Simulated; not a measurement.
# LaH2, Hartree-Fock: a self-consistent calculation at fixed positions

Program: an electronic-structure code (development build), plane waves with its own PAW datasets. The cell is a known structure type with other elements put in, at an estimated volume. It was generated, and needn't be a real material.

## Input

Lengths are in Å, energies in eV and positions fractional. Keys for the starting density, mixing and convergence are left out.

```yaml
crystal:
  lattice:
    - [0.0, 2.758254, 2.758254]
    - [2.758254, 0.0, 2.758254]
    - [2.758254, 2.758254, 0.0]
  atoms:
    - { symbol: La, position: [0.0, 0.0, 0.0] }
    - { symbol: H, position: [0.25, 0.25, 0.25] }
    - { symbol: H, position: [0.75, 0.75, 0.75] }
kpoints:
  mp_grid: { grid: [3, 3, 3], shift: [0, 0, 0] }
magnetization:
  spin_polarized: false
scf:
  occupations: { method: fermi_dirac }
hamiltonian:
  pseudopotentials: { kind: paw }
  xc: hf
basis:
  ecutwfc: 420
```

## Result

The hybrid ran on the mesh above. Its free energy and density were then corrected to a 6×6×6 mesh, by adding the change that a PBE run showed between the two meshes.

- Free energy: -6211.7843 eV per cell, -2070.5948 eV per atom (its zero depends on the PAW datasets)
- Valence electrons: 13
- k-points at the start of the run: 4
- Spin: not polarised

Electrons near each atom are the smooth valence density's integral over a sphere (radii in Å: La 1.40, H 0.66). The spheres may overlap, only waves up to 11 Å⁻¹ are summed, and the values aren't ionic charges.

| Atom | Electrons |
|---|---|
| La 1 | 8.07 |
| H 2 | 0.74 |
| H 3 | 0.74 |

Long-wave Fourier components of the smooth valence density, as its integral over the cell times exp(-iG·r), in electrons:

| h k l | d, Å | Re | Im |
|---|---|---|---|
| 0 0 1 | 3.185 | 4.28 | 0.00 |
| 0 1 0 | 3.185 | 4.28 | 0.00 |
| 1 0 0 | 3.185 | 4.28 | 0.00 |
| 1 1 1 | 3.185 | 4.28 | 0.00 |
| 0 1 1 | 2.758 | 1.86 | 0.00 |
| 1 0 1 | 2.758 | 1.86 | 0.00 |
| 1 1 0 | 2.758 | 1.86 | 0.00 |
| 0 1 -1 | 1.950 | 2.32 | 0.00 |
| 1 0 -1 | 1.950 | 2.32 | 0.00 |
| 1 1 2 | 1.950 | 2.32 | 0.00 |
| 1 2 1 | 1.950 | 2.32 | 0.00 |
| 1 -1 0 | 1.950 | 2.32 | 0.00 |
| 2 1 1 | 1.950 | 2.32 | 0.00 |
| 0 1 2 | 1.663 | 0.50 | 0.00 |

A later search on this cell and these settings reached a lower state, so the state above isn't the ground state.
